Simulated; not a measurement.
# Ce2Cr4, PBE with spin-orbit coupling: a self-consistent calculation at fixed positions

Program: an electronic-structure code (development build), plane waves with its own PAW datasets. The cell is a known structure type with other elements put in, at an estimated volume. It was generated, and needn't be a real material.

## Input

Lengths are in Å, energies in eV and positions fractional. Keys for the starting density, mixing and convergence are left out.

```yaml
crystal:
  lattice:
    - [2.20926588, 3.82656074, 0.0]
    - [-4.41853176, 7.65312147, 0.0]
    - [0.0, 0.0, 3.48831476]
  atoms:
    - { symbol: Ce, position: [0.0, 0.0, 0.0], spin: 1, spin_axis: [0.0, 0.0, 1.0] }
    - { symbol: Ce, position: [0.0, 0.5, 0.0], spin: 1, spin_axis: [0.0, 0.0, 1.0] }
    - { symbol: Cr, position: [0.3333, 0.1667, 0.5], spin: 3, spin_axis: [0.0, 0.0, 1.0] }
    - { symbol: Cr, position: [0.3333, 0.6667, 0.5], spin: 3, spin_axis: [0.0, 0.0, 1.0] }
    - { symbol: Cr, position: [0.6666, 0.33335, 0.5], spin: 3, spin_axis: [0.0, 0.0, 1.0] }
    - { symbol: Cr, position: [0.6666, 0.83335, 0.5], spin: 3, spin_axis: [0.0, 0.0, 1.0] }
kpoints:
  mp_grid: { grid: [5, 3, 5], shift: [0.0, 0.0, 0.5] }
magnetization:
  noncollinear: true
  spin_orbit: true
scf:
  occupations: { method: fermi_dirac }
hamiltonian:
  pseudopotentials: { kind: paw_fr }
  xc: pbe
basis:
  ecutwfc: 420
```

## Result

- Free energy: -26671.2017 eV per cell, -4445.2003 eV per atom (its zero depends on the PAW datasets)
- Energy extrapolated to zero smearing: -26670.9879 eV per cell
- Valence electrons: 80
- k-points at the start of the run: 45
- Spin: spinor wavefunctions
- Total spin moment of the cell: about (0.0, 0.0, 0.0) μB

Electrons near each atom are the smooth valence density's integral over a sphere (radii in Å: Ce 1.40, Cr 1.40). The spheres may overlap, only waves up to 11 Å⁻¹ are summed, and the values aren't ionic charges. The spin moments are the program's own, under a smooth weight round each atom that overlaps its neighbours', so an atom can show some of a neighbour's spin and they needn't add up to the total.

| Atom | Electrons | Spin moment (x, y, z), μB |
|---|---|---|
| Ce 1 | 9.47 | 0.00, 0.00, 0.00 |
| Ce 2 | 9.47 | 0.00, 0.00, 0.00 |
| Cr 3 | 13.33 | 0.00, 0.00, 2.34 |
| Cr 4 | 13.33 | 0.00, 0.00, 2.34 |
| Cr 5 | 13.33 | 0.00, 0.00, -2.34 |
| Cr 6 | 13.33 | 0.00, 0.00, -2.34 |

Long-wave Fourier components of the smooth valence density, as its integral over the cell times exp(-iG·r), in electrons:

| h k l | d, Å | Re | Im |
|---|---|---|---|
| 1 0 0 | 3.827 | -8.63 | -0.01 |
| 0 2 0 | 3.827 | -8.63 | 0.01 |
| 1 2 0 | 3.827 | -8.62 | 0.00 |
| 0 0 1 | 3.488 | -29.7 | 0.00 |
| 1 0 1 | 2.578 | 23.4 | 0.01 |
| 1 0 -1 | 2.578 | 23.4 | 0.01 |
| 0 2 1 | 2.578 | 23.4 | -0.01 |
| 0 2 -1 | 2.578 | 23.4 | -0.01 |
| 1 2 1 | 2.578 | 23.4 | 0.00 |
| 1 2 -1 | 2.578 | 23.4 | 0.00 |
| 1 -2 0 | 2.209 | 33.5 | 0.02 |
| 2 2 0 | 2.209 | 33.5 | 0.01 |
| 1 4 0 | 2.209 | 33.5 | -0.01 |
| 2 0 0 | 1.913 | -9.93 | -0.01 |

This state isn't known to be the ground state. An open f shell has many self-consistent states, and a run often ends in a higher one.
